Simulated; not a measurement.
# HgCe, PBE: a self-consistent calculation at fixed positions

Program: an electronic-structure code (development build), plane waves with its own PAW datasets. The cell is a known structure type with other elements put in, at an estimated volume. It was generated, and needn't be a real material.

## Input

Lengths are in Å, energies in eV and positions fractional. Keys for the starting density, mixing and convergence are left out.

```yaml
crystal:
  lattice:
    - [0.0, 2.95264, 2.95264]
    - [2.95264, 0.0, 2.95264]
    - [2.95264, 2.95264, 0.0]
  atoms:
    - { symbol: Hg, position: [0.5, 0.5, 0.5] }
    - { symbol: Ce, position: [0.0, 0.0, 0.0] }
kpoints:
  mp_grid: { grid: [5, 5, 5], shift: [0.0, 0.0, 0.0] }
magnetization:
  spin_polarized: false
scf:
  occupations: { method: fermi_dirac }
  lower_state_search: "off"
hamiltonian:
  pseudopotentials: { kind: paw }
  xc: pbe
basis:
  ecutwfc: 420
```

## Result

- Free energy: -20388.6328 eV per cell, -10194.3164 eV per atom (its zero depends on the PAW datasets)
- Energy extrapolated to zero smearing: -20388.4870 eV per cell
- Valence electrons: 32
- k-points at the start of the run: 10
- Spin: not polarised

Electrons near each atom are the smooth valence density's integral over a sphere (radii in Å: Hg 1.40, Ce 1.40). The spheres may overlap, only waves up to 11 Å⁻¹ are summed, and the values aren't ionic charges.

| Atom | Electrons |
|---|---|
| Hg 1 | 18.88 |
| Ce 2 | 9.44 |

Long-wave Fourier components of the smooth valence density, as its integral over the cell times exp(-iG·r), in electrons:

| h k l | d, Å | Re | Im |
|---|---|---|---|
| 0 0 1 | 3.409 | -8.21 | 0.00 |
| 0 1 0 | 3.409 | -8.21 | 0.00 |
| 1 0 0 | 3.409 | -8.21 | 0.00 |
| 1 1 1 | 3.409 | -8.21 | 0.00 |
| 0 1 1 | 2.953 | 16.7 | 0.00 |
| 1 0 1 | 2.953 | 16.7 | 0.00 |
| 1 1 0 | 2.953 | 16.7 | 0.00 |
| 0 1 -1 | 2.088 | 10.1 | 0.00 |
| 1 0 -1 | 2.088 | 10.1 | 0.00 |
| 1 1 2 | 2.088 | 10.1 | 0.00 |
| 1 -1 0 | 2.088 | 10.1 | 0.00 |
| 1 2 1 | 2.088 | 10.1 | 0.00 |
| 2 1 1 | 2.088 | 10.1 | 0.00 |
| 0 1 2 | 1.780 | -5.48 | 0.00 |

This state isn't known to be the ground state.
